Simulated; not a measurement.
# Mn2Br4, r2SCAN: a self-consistent calculation at fixed positions

Program: an electronic-structure code (development build), plane waves with its own PAW datasets. The cell matches entry 9009109 of the Crystallography Open Database, at 1.035 times its volume per atom.

## Input

Lengths are in Å, energies in eV and positions fractional. Keys for the starting density, mixing and convergence are left out.

```yaml
crystal:
  lattice:
    - [3.863743, 0.0, 6.260882]
    - [-1.931872, 3.346103, 0.0]
    - [3.863743, 0.0, -6.260882]
  atoms:
    - { symbol: Mn, position: [0.0, 0.0, 0.0] }
    - { symbol: Mn, position: [0.5, 0.0, 0.5] }
    - { symbol: Br, position: [0.291665, 0.66667, 0.041665] }
    - { symbol: Br, position: [0.791665, 0.66667, 0.541665] }
    - { symbol: Br, position: [0.208335, 0.33333, 0.458335] }
    - { symbol: Br, position: [0.708335, 0.33333, 0.958335] }
kpoints:
  mp_grid: { grid: [3, 5, 3], shift: [0.0, 0.5, 0.0] }
magnetization:
  spin_polarized: true
  magnetic_field: -10.78
scf:
  occupations: { method: fermi_dirac }
hamiltonian:
  pseudopotentials: { kind: paw }
  xc: r2scan
basis:
  ecutwfc: 500
```

## Result

- Free energy: -18986.7971 eV per cell, -3164.4662 eV per atom (its zero depends on the PAW datasets)
- Energy extrapolated to zero smearing: -18986.7971 eV per cell
- Valence electrons: 58
- k-points at the start of the run: 23
- Spin: collinear
- Total spin moment of the cell: about -10.0 μB

Electrons near each atom are the smooth valence density's integral over a sphere (radii in Å: Mn 1.40, Br 1.40). The spheres may overlap, only waves up to 11 Å⁻¹ are summed, and the values aren't ionic charges. The spin moments are the program's own, from other spheres that don't overlap.

| Atom | Electrons | Spin moment, μB |
|---|---|---|
| Mn 1 | 13.74 | -4.55 |
| Mn 2 | 13.74 | -4.55 |
| Br 3 | 6.13 | -0.09 |
| Br 4 | 6.13 | -0.09 |
| Br 5 | 6.13 | -0.09 |
| Br 6 | 6.13 | -0.09 |

Long-wave Fourier components of the smooth valence density, as its integral over the cell times exp(-iG·r), in electrons:

| h k l | d, Å | Re | Im |
|---|---|---|---|
| 1 0 -1 | 6.261 | 26.7 | 0.00 |
| 0 1 0 | 3.346 | 14.9 | 0.00 |
| 1 -1 1 | 3.346 | 14.9 | 0.00 |
| 1 0 1 | 3.346 | 14.9 | 0.00 |
| 2 0 -2 | 3.130 | 8.73 | 0.00 |
| 2 -1 0 | 2.951 | 30.0 | 0.00 |
| 0 1 -2 | 2.951 | 10.7 | 0.00 |
| 1 1 -1 | 2.951 | 30.0 | 0.00 |
| 1 -1 -1 | 2.951 | 10.7 | 0.00 |
| 2 0 0 | 2.951 | 10.7 | 0.00 |
| 0 0 2 | 2.951 | 30.0 | 0.00 |
| 2 1 -2 | 2.286 | 20.1 | 0.00 |
| 3 -1 -1 | 2.286 | 20.1 | 0.00 |
| 2 -1 -2 | 2.286 | 19.8 | 0.00 |

This state isn't known to be the ground state.
